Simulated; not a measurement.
# Be4Te4, PBE: a self-consistent calculation at fixed positions

Program: an electronic-structure code (development build), plane waves with its own PAW datasets. The cell is disordered. It was generated, and needn't be a real material.

## Input

Lengths are in Å, energies in eV and positions fractional. Keys for the starting density, mixing and convergence are left out.

```yaml
crystal:
  lattice:
    - [5.437641, 0.034729, -0.988352]
    - [0.084998, 5.55989, 0.307006]
    - [0.039294, -0.70449, 5.982383]
  atoms:
    - { symbol: Be, position: [0.867493, 0.523793, 0.101758] }
    - { symbol: Be, position: [0.825531, 0.646215, 0.695851] }
    - { symbol: Be, position: [0.074672, 0.042623, 0.056732] }
    - { symbol: Be, position: [0.158735, 0.680243, 0.454957] }
    - { symbol: Te, position: [0.53653, 0.997057, 0.390409] }
    - { symbol: Te, position: [0.342694, 0.611628, 0.001512] }
    - { symbol: Te, position: [0.063741, 0.208251, 0.575306] }
    - { symbol: Te, position: [0.565039, 0.106903, 0.900474] }
kpoints:
  mp_grid: { grid: [4, 3, 3], shift: [0.0, 0.5, 0.5] }
magnetization:
  spin_polarized: false
scf:
  occupations: { method: fermi_dirac }
  lower_state_search: "off"
hamiltonian:
  pseudopotentials: { kind: paw }
  xc: pbe
basis:
  ecutwfc: 420
```

## Result

- Free energy: -28283.8195 eV per cell, -3535.4774 eV per atom (its zero depends on the PAW datasets)
- Energy extrapolated to zero smearing: -28283.7415 eV per cell
- Valence electrons: 72
- k-points at the start of the run: 19
- Spin: not polarised

Electrons near each atom are the smooth valence density's integral over a sphere (radii in Å: Be 1.31, Te 1.40). The spheres may overlap, only waves up to 11 Å⁻¹ are summed, and the values aren't ionic charges.

| Atom | Electrons |
|---|---|
| Be 1 | 1.31 |
| Be 2 | 1.25 |
| Be 3 | 1.24 |
| Be 4 | 1.31 |
| Te 5 | 14.00 |
| Te 6 | 13.99 |
| Te 7 | 13.98 |
| Te 8 | 14.03 |

Long-wave Fourier components of the smooth valence density, as its integral over the cell times exp(-iG·r), in electrons:

| h k l | d, Å | Re | Im |
|---|---|---|---|
| 0 0 1 | 5.923 | 2.62 | 5.00 |
| 0 1 0 | 5.558 | 15.6 | -10.2 |
| 1 0 0 | 5.445 | -16.7 | -7.48 |
| 1 0 -1 | 4.402 | -16.0 | -9.09 |
| 0 1 -1 | 4.182 | -21.9 | 11.3 |
| 0 1 1 | 3.935 | -3.34 | 9.44 |
| 1 1 0 | 3.891 | -7.58 | 3.88 |
| 1 -1 0 | 3.888 | -16.4 | 18.2 |
| 1 0 1 | 3.704 | -14.1 | 2.06 |
| 1 1 -1 | 3.531 | 14.7 | 14.6 |
| 1 -1 -1 | 3.376 | -6.19 | -5.13 |
| 1 -1 1 | 3.137 | -6.43 | 2.28 |
| 1 1 1 | 3.030 | 14.3 | 17.6 |
| 0 0 2 | 2.962 | 19.8 | 9.61 |

This state isn't known to be the ground state.
